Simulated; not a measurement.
# LiClO4Bi2, a composed functional: a self-consistent calculation at fixed positions

Program: an electronic-structure code (development build), plane waves with its own PAW datasets. The cell is a known structure type with other elements put in, at an estimated volume, with no exact symmetry. It was generated, and needn't be a real material.

## Input

Lengths are in Å, energies in eV and positions fractional. Keys for the starting density, mixing and convergence are left out.

```yaml
crystal:
  lattice:
    - [3.84492651, -0.01787876, -0.02351068]
    - [-0.01787876, 3.95912168, 0.06318699]
    - [-0.05426792, 0.14584909, 8.83833333]
  atoms:
    - { symbol: Li, position: [0.983388, 0.986112, 0.984991] }
    - { symbol: Cl, position: [0.000604, 0.04161, 0.487792] }
    - { symbol: O, position: [0.489909, 0.057963, 0.849016] }
    - { symbol: O, position: [0.949838, 0.560429, 0.844474] }
    - { symbol: O, position: [0.49515, 0.069945, 0.146151] }
    - { symbol: O, position: [0.965885, 0.425551, 0.150632] }
    - { symbol: Bi, position: [0.560454, 0.467541, 0.716913] }
    - { symbol: Bi, position: [0.550638, 0.477114, 0.300217] }
kpoints:
  mp_grid: { grid: [5, 5, 2], shift: [0.0, 0.5, 0.0] }
magnetization:
  spin_polarized: false
scf:
  occupations: { method: gaussian, width: 0.0168 }
  lower_state_search: "off"
hamiltonian:
  pseudopotentials: { kind: paw }
  xc:
    exchange: { pbe: { weight: 1.0, kappa: 0.54, mu: 0.1842 } }
    correlation: { pbe: { weight: 1.0, beta: 0.086 } }
basis:
  ecutwfc: 420
```

## Result

- Free energy: -28141.5507 eV per cell, -3517.6938 eV per atom (its zero depends on the PAW datasets)
- Energy extrapolated to zero smearing: -28141.5502 eV per cell
- Valence electrons: 64
- k-points at the start of the run: 26
- Spin: not polarised

Electrons near each atom are the smooth valence density's integral over a sphere (radii in Å: Li 1.40, Cl 1.28, O 0.95, Bi 1.40). The spheres may overlap, only waves up to 11 Å⁻¹ are summed, and the values aren't ionic charges.

| Atom | Electrons |
|---|---|
| Li 1 | 2.69 |
| Cl 2 | 6.18 |
| O 3 | 5.55 |
| O 4 | 5.61 |
| O 5 | 5.40 |
| O 6 | 5.44 |
| Bi 7 | 13.10 |
| Bi 8 | 12.72 |

Long-wave Fourier components of the smooth valence density, as its integral over the cell times exp(-iG·r), in electrons:

| h k l | d, Å | Re | Im |
|---|---|---|---|
| 0 0 1 | 8.834 | 2.91 | 0.40 |
| 0 0 2 | 4.417 | -17.7 | 3.04 |
| 0 1 0 | 3.957 | -12.7 | -8.79 |
| 1 0 0 | 3.845 | -11.9 | 8.93 |
| 0 1 1 | 3.656 | -0.25 | -0.81 |
| 0 1 -1 | 3.569 | 5.91 | -0.17 |
| 1 0 -1 | 3.541 | 2.73 | 0.17 |
| 1 0 1 | 3.510 | 0.98 | -0.45 |
| 0 1 2 | 2.996 | 15.1 | 2.02 |
| 0 0 3 | 2.945 | -7.42 | -2.71 |
| 1 0 -2 | 2.917 | 17.5 | -4.33 |
| 0 1 -2 | 2.901 | 21.5 | 3.03 |
| 1 0 2 | 2.883 | 16.1 | -5.44 |
| 1 -1 0 | 2.770 | 2.50 | -11.5 |

This state isn't known to be the ground state.
